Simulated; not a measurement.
# Sr2Sn2, PBE: a self-consistent calculation at fixed positions

Program: an electronic-structure code (development build), plane waves with its own PAW datasets. The cell is strained, with displaced atoms. It was generated, and needn't be a real material.

## Input

Lengths are in Å, energies in eV and positions fractional. Keys for the starting density, mixing and convergence are left out.

```yaml
crystal:
  lattice:
    - [4.810195, 0.032743, -0.003844]
    - [2.366063, -5.829557, 0.103814]
    - [0.003432, 0.079179, -4.393719]
  atoms:
    - { symbol: Sr, position: [0.14304, 0.708251, 0.711134] }
    - { symbol: Sr, position: [0.880341, 0.289776, 0.22228] }
    - { symbol: Sn, position: [0.498512, 0.163792, 0.721227] }
    - { symbol: Sn, position: [0.595512, 0.834491, 0.238357] }
kpoints:
  mp_grid: { grid: [4, 3, 4], shift: [0.5, 0.0, 0.0] }
magnetization:
  spin_polarized: false
scf:
  occupations: { method: fermi_dirac }
  lower_state_search: "off"
hamiltonian:
  pseudopotentials: { kind: paw }
  xc: pbe
basis:
  ecutwfc: 420
```

## Result

- Free energy: -19139.0093 eV per cell, -4784.7523 eV per atom (its zero depends on the PAW datasets)
- Energy extrapolated to zero smearing: -19138.9763 eV per cell
- Valence electrons: 48
- k-points at the start of the run: 24
- Spin: not polarised

Electrons near each atom are the smooth valence density's integral over a sphere (radii in Å: Sr 1.40, Sn 1.40). The spheres may overlap, only waves up to 11 Å⁻¹ are summed, and the values aren't ionic charges.

| Atom | Electrons |
|---|---|
| Sr 1 | 8.09 |
| Sr 2 | 8.10 |
| Sn 3 | 12.39 |
| Sn 4 | 12.38 |

Long-wave Fourier components of the smooth valence density, as the integral over the cell of the density times exp(-iG·r), in electrons:

| h k l | d, Å | Re | Im |
|---|---|---|---|
| 0 1 0 | 5.843 | 8.28 | 0.05 |
| 1 0 0 | 4.469 | -10.5 | 5.29 |
| 1 1 0 | 4.427 | -8.05 | 4.07 |
| 0 0 1 | 4.392 | -1.57 | -0.24 |
| 0 1 -1 | 3.573 | -6.06 | -0.15 |
| 0 1 1 | 3.451 | 5.20 | -0.17 |
| 1 0 1 | 3.156 | 12.8 | -0.08 |
| 1 1 -1 | 3.138 | 18.7 | -7.06 |
| 1 0 -1 | 3.109 | -10.8 | 3.76 |
| 1 1 1 | 3.098 | -18.6 | 0.57 |
| 1 -1 0 | 3.047 | -11.8 | 1.79 |
| 1 2 0 | 3.007 | -5.74 | -0.34 |
| 0 2 0 | 2.921 | -15.6 | -0.19 |
| 1 -1 1 | 2.538 | 16.9 | -1.87 |

This state isn't known to be the ground state.
